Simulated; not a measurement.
# MnBi2Se4, r2SCAN: a self-consistent calculation at fixed positions

Program: an electronic-structure code (development build), plane waves with its own PAW datasets. The cell is a known structure type with other elements put in, at an estimated volume. It was generated, and needn't be a real material.

## Input

Lengths are in Å, energies in eV and positions fractional. Keys for the starting density, mixing and convergence are left out.

```yaml
crystal:
  lattice:
    - [2.061453, 3.570536, 0.0]
    - [-2.061453, 3.570536, 0.0]
    - [0.0, -2.380358, 12.973465]
  atoms:
    - { symbol: Mn, position: [0.0, 0.0, 0.0] }
    - { symbol: Bi, position: [0.4249, 0.4249, 0.2747] }
    - { symbol: Bi, position: [0.5751, 0.5751, 0.7253] }
    - { symbol: Se, position: [0.1333, 0.1333, 0.3999] }
    - { symbol: Se, position: [0.8667, 0.8667, 0.6001] }
    - { symbol: Se, position: [0.2944, 0.2944, 0.8832] }
    - { symbol: Se, position: [0.7056, 0.7056, 0.1168] }
kpoints:
  mp_grid: { grid: [5, 5, 2], shift: [0.0, 0.0, 0.0] }
magnetization:
  spin_polarized: false
scf:
  occupations: { method: fermi_dirac }
  lower_state_search: "off"
hamiltonian:
  pseudopotentials: { kind: paw }
  xc: r2scan
total_charge: 1
basis:
  ecutwfc: 500
```

## Result

- Free energy: -50647.0288 eV per cell, -7235.2898 eV per atom (its zero depends on the PAW datasets)
- Energy extrapolated to zero smearing: -50646.8830 eV per cell
- Valence electrons: 108
- k-points at the start of the run: 18
- Spin: not polarised

Electrons near each atom are the smooth valence density's integral over a sphere (radii in Å: Mn 1.40, Bi 1.40, Se 1.40). The spheres may overlap, only waves up to 11 Å⁻¹ are summed, and the values aren't ionic charges.

| Atom | Electrons |
|---|---|
| Mn 1 | 13.74 |
| Bi 2 | 12.57 |
| Bi 3 | 12.57 |
| Se 4 | 14.80 |
| Se 5 | 14.80 |
| Se 6 | 14.85 |
| Se 7 | 14.85 |

Long-wave Fourier components of the smooth valence density, as its integral over the cell times exp(-iG·r), in electrons:

| h k l | d, Å | Re | Im |
|---|---|---|---|
| 0 0 1 | 12.973 | 8.12 | 0.00 |
| 0 0 2 | 6.487 | 1.54 | 0.00 |
| 0 0 3 | 4.324 | 14.4 | 0.00 |
| 0 1 0 | 3.556 | 4.40 | 0.00 |
| 1 0 0 | 3.556 | 4.40 | 0.00 |
| 1 1 -1 | 3.556 | 4.40 | 0.00 |
| 0 1 -1 | 3.512 | -0.82 | 0.00 |
| 1 0 -1 | 3.512 | -0.82 | 0.00 |
| 1 1 0 | 3.512 | -0.82 | 0.00 |
| 0 1 1 | 3.352 | -7.03 | 0.00 |
| 1 0 1 | 3.352 | -7.03 | 0.00 |
| 1 1 -2 | 3.352 | -7.03 | 0.00 |
| 0 1 -2 | 3.245 | -11.2 | 0.00 |
| 1 0 -2 | 3.245 | -11.2 | 0.00 |

This state isn't known to be the ground state.
